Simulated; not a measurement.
# Ba2F2Cd2Sb2, r2SCAN: a self-consistent calculation at fixed positions

Program: an electronic-structure code (development build), plane waves with its own PAW datasets. The cell is a known structure type with other elements put in, at an estimated volume. It was generated, and needn't be a real material.

## Input

Lengths are in Å, energies in eV and positions fractional. Keys for the starting density, mixing and convergence are left out.

```yaml
crystal:
  lattice:
    - [4.597141, 0.0, 0.0]
    - [0.0, 4.597141, 0.0]
    - [0.0, 0.0, 10.128771]
  atoms:
    - { symbol: Ba, position: [0.75, 0.75, 0.35079] }
    - { symbol: Ba, position: [0.25, 0.25, 0.64921] }
    - { symbol: F, position: [0.25, 0.75, 0.5] }
    - { symbol: F, position: [0.75, 0.25, 0.5] }
    - { symbol: Cd, position: [0.25, 0.75, 0.0] }
    - { symbol: Cd, position: [0.75, 0.25, 0.0] }
    - { symbol: Sb, position: [0.25, 0.25, 0.16604] }
    - { symbol: Sb, position: [0.75, 0.75, 0.83396] }
kpoints:
  mp_grid: { grid: [4, 4, 2], shift: [0.0, 0.0, 0.0] }
magnetization:
  spin_polarized: false
scf:
  occupations: { method: fermi_dirac }
  lower_state_search: "off"
hamiltonian:
  pseudopotentials: { kind: paw }
  xc: r2scan
basis:
  ecutwfc: 500
```

## Result

- Free energy: -43093.1264 eV per cell, -5386.6408 eV per atom (its zero depends on the PAW datasets)
- Energy extrapolated to zero smearing: -43093.1193 eV per cell
- Valence electrons: 104
- k-points at the start of the run: 12
- Spin: not polarised

Electrons near each atom are the smooth valence density's integral over a sphere (radii in Å: Ba 1.40, F 0.96, Cd 1.40, Sb 1.40). The spheres may overlap, only waves up to 11 Å⁻¹ are summed, and the values aren't ionic charges.

| Atom | Electrons |
|---|---|
| Ba 1 | 7.30 |
| Ba 2 | 7.30 |
| F 3 | 6.71 |
| F 4 | 6.71 |
| Cd 5 | 18.78 |
| Cd 6 | 18.78 |
| Sb 7 | 13.26 |
| Sb 8 | 13.26 |

Long-wave Fourier components of the smooth valence density, as its integral over the cell times exp(-iG·r), in electrons:

| h k l | d, Å | Re | Im |
|---|---|---|---|
| 0 0 1 | 10.129 | 28.4 | 0.00 |
| 0 0 2 | 5.064 | 31.2 | 0.00 |
| 0 1 1 | 4.186 | -10.8 | 0.00 |
| 0 1 -1 | 4.186 | 10.8 | 0.00 |
| 1 0 1 | 4.186 | -10.8 | 0.00 |
| 1 0 -1 | 4.186 | 10.8 | 0.00 |
| 0 1 2 | 3.404 | -25.1 | 0.00 |
| 0 1 -2 | 3.404 | 25.1 | 0.00 |
| 1 0 2 | 3.404 | -25.1 | 0.00 |
| 1 0 -2 | 3.404 | 25.1 | 0.00 |
| 0 0 3 | 3.376 | 5.46 | 0.00 |
| 1 1 0 | 3.251 | 13.1 | 0.00 |
| 1 -1 0 | 3.251 | -13.1 | 0.00 |
| 1 1 1 | 3.095 | 11.3 | 0.00 |

This state isn't known to be the ground state.
